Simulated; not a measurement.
# Sn2YNi2, PBE with spin-orbit coupling: a self-consistent calculation at fixed positions

Program: an electronic-structure code (development build), plane waves with its own PAW datasets. The cell is a known structure type with other elements put in, then strained and with its atoms displaced. It was generated, and needn't be a real material.

## Input

Lengths are in Å, energies in eV and positions fractional. Keys for the starting density, mixing and convergence are left out.

```yaml
crystal:
  lattice:
    - [-0.009244, 4.367967, 0.007458]
    - [4.32838, -0.009244, 0.007328]
    - [2.151198, 2.170843, -4.979775]
  atoms:
    - { symbol: Sn, position: [0.385557, 0.37564, 0.251134] }
    - { symbol: Sn, position: [0.627053, 0.615235, 0.750111] }
    - { symbol: "Y", position: [0.995882, 0.006005, 0.995297] }
    - { symbol: Ni, position: [0.757502, 0.235365, 0.505052], spin: 2, spin_axis: [0.36818, 0.37154, -0.85229] }
    - { symbol: Ni, position: [0.263798, 0.764125, 0.488755], spin: 2, spin_axis: [0.36818, 0.37154, -0.85229] }
kpoints:
  mp_grid: { grid: [5, 5, 4], shift: [0.5, 0.5, 0.0] }
magnetization:
  noncollinear: true
  spin_orbit: true
scf:
  occupations: { method: fermi_dirac }
hamiltonian:
  pseudopotentials: { kind: paw_fr }
  xc: pbe
basis:
  ecutwfc: 420
```

## Result

- Free energy: -27583.9143 eV per cell, -5516.7829 eV per atom (its zero depends on the PAW datasets)
- Energy extrapolated to zero smearing: -27583.8628 eV per cell
- Valence electrons: 75
- k-points at the start of the run: 100
- Spin: spinor wavefunctions, with every site's spin moment under 0.01 μB

Electrons near each atom are the smooth valence density's integral over a sphere (radii in Å: Sn 1.40, Y 1.40, Ni 1.38). The spheres may overlap, only waves up to 11 Å⁻¹ are summed, and the values aren't ionic charges.

| Atom | Electrons |
|---|---|
| Sn 1 | 12.70 |
| Sn 2 | 12.69 |
| Y 3 | 8.82 |
| Ni 4 | 17.76 |
| Ni 5 | 17.77 |

Long-wave Fourier components of the smooth valence density, as its integral over the cell times exp(-iG·r), in electrons:

| h k l | d, Å | Re | Im |
|---|---|---|---|
| 0 0 1 | 4.987 | -24.3 | -0.39 |
| 1 0 0 | 4.006 | -8.32 | 0.81 |
| 1 0 1 | 3.996 | -7.87 | 1.04 |
| 0 1 0 | 3.975 | -5.01 | -0.68 |
| 0 1 1 | 3.966 | -7.98 | -0.42 |
| 1 -1 0 | 3.081 | -5.55 | 1.10 |
| 1 1 1 | 3.068 | -5.62 | 1.12 |
| 1 0 -1 | 2.650 | 16.3 | -0.53 |
| 1 0 2 | 2.641 | 17.1 | -0.18 |
| 0 1 -1 | 2.641 | 10.7 | 0.09 |
| 0 1 2 | 2.632 | 14.7 | 0.30 |
| 1 -1 -1 | 2.621 | 29.5 | -2.07 |
| 1 -1 1 | 2.621 | 29.6 | -0.83 |
| 1 1 0 | 2.619 | 30.4 | -1.71 |

This state isn't known to be the ground state.
